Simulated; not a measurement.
# Au, PBE with spin-orbit coupling: a self-consistent calculation at fixed positions

Program: an electronic-structure code (development build), plane waves with its own PAW datasets. The cell is a known structure type with other elements put in, at an estimated volume. It was generated, and needn't be a real material.

## Input

Lengths are in Å, energies in eV and positions fractional. Keys for the starting density, mixing and convergence are left out.

```yaml
crystal:
  lattice:
    - [0.0, 2.021783, 2.021783]
    - [2.021783, 0.0, 2.021783]
    - [2.021783, 2.021783, 0.0]
  atoms:
    - { symbol: Au, position: [0.0, 0.0, 0.0] }
kpoints:
  mp_grid: { grid: [8, 8, 8], shift: [0.0, 0.0, 0.0] }
magnetization:
  noncollinear: true
  spin_orbit: true
scf:
  occupations: { method: fermi_dirac }
hamiltonian:
  pseudopotentials: { kind: paw_fr }
  xc: pbe
basis:
  ecutwfc: 420
```

## Result

- Free energy: -13186.7239 eV per cell, -13186.7239 eV per atom (its zero depends on the PAW datasets)
- Energy extrapolated to zero smearing: -13186.7134 eV per cell
- Valence electrons: 19
- k-points at the start of the run: 29
- Spin: spinor wavefunctions, with every site's spin moment under 0.01 μB

Electrons near each atom are the smooth valence density's integral over a sphere (radii in Å: Au 1.40). The spheres may overlap, only waves up to 11 Å⁻¹ are summed, and the values aren't ionic charges.

| Atom | Electrons |
|---|---|
| Au 1 | 17.91 |

Long-wave Fourier components of the smooth valence density, as its integral over the cell times exp(-iG·r), in electrons:

| h k l | d, Å | Re | Im |
|---|---|---|---|
| 0 0 1 | 2.335 | 8.88 | 0.00 |
| 0 1 0 | 2.335 | 8.88 | 0.00 |
| 1 0 0 | 2.335 | 8.88 | 0.00 |
| 1 1 1 | 2.335 | 8.88 | 0.00 |
| 0 1 1 | 2.022 | 7.18 | 0.00 |
| 1 0 1 | 2.022 | 7.18 | 0.00 |
| 1 1 0 | 2.022 | 7.18 | 0.00 |
| 0 1 -1 | 1.430 | 3.29 | 0.00 |
| 1 0 -1 | 1.430 | 3.29 | 0.00 |
| 1 1 2 | 1.430 | 3.29 | 0.00 |
| 1 2 1 | 1.430 | 3.29 | 0.00 |
| 1 -1 0 | 1.430 | 3.29 | 0.00 |
| 2 1 1 | 1.430 | 3.29 | 0.00 |
| 0 1 2 | 1.219 | 1.83 | 0.00 |

This state isn't known to be the ground state.
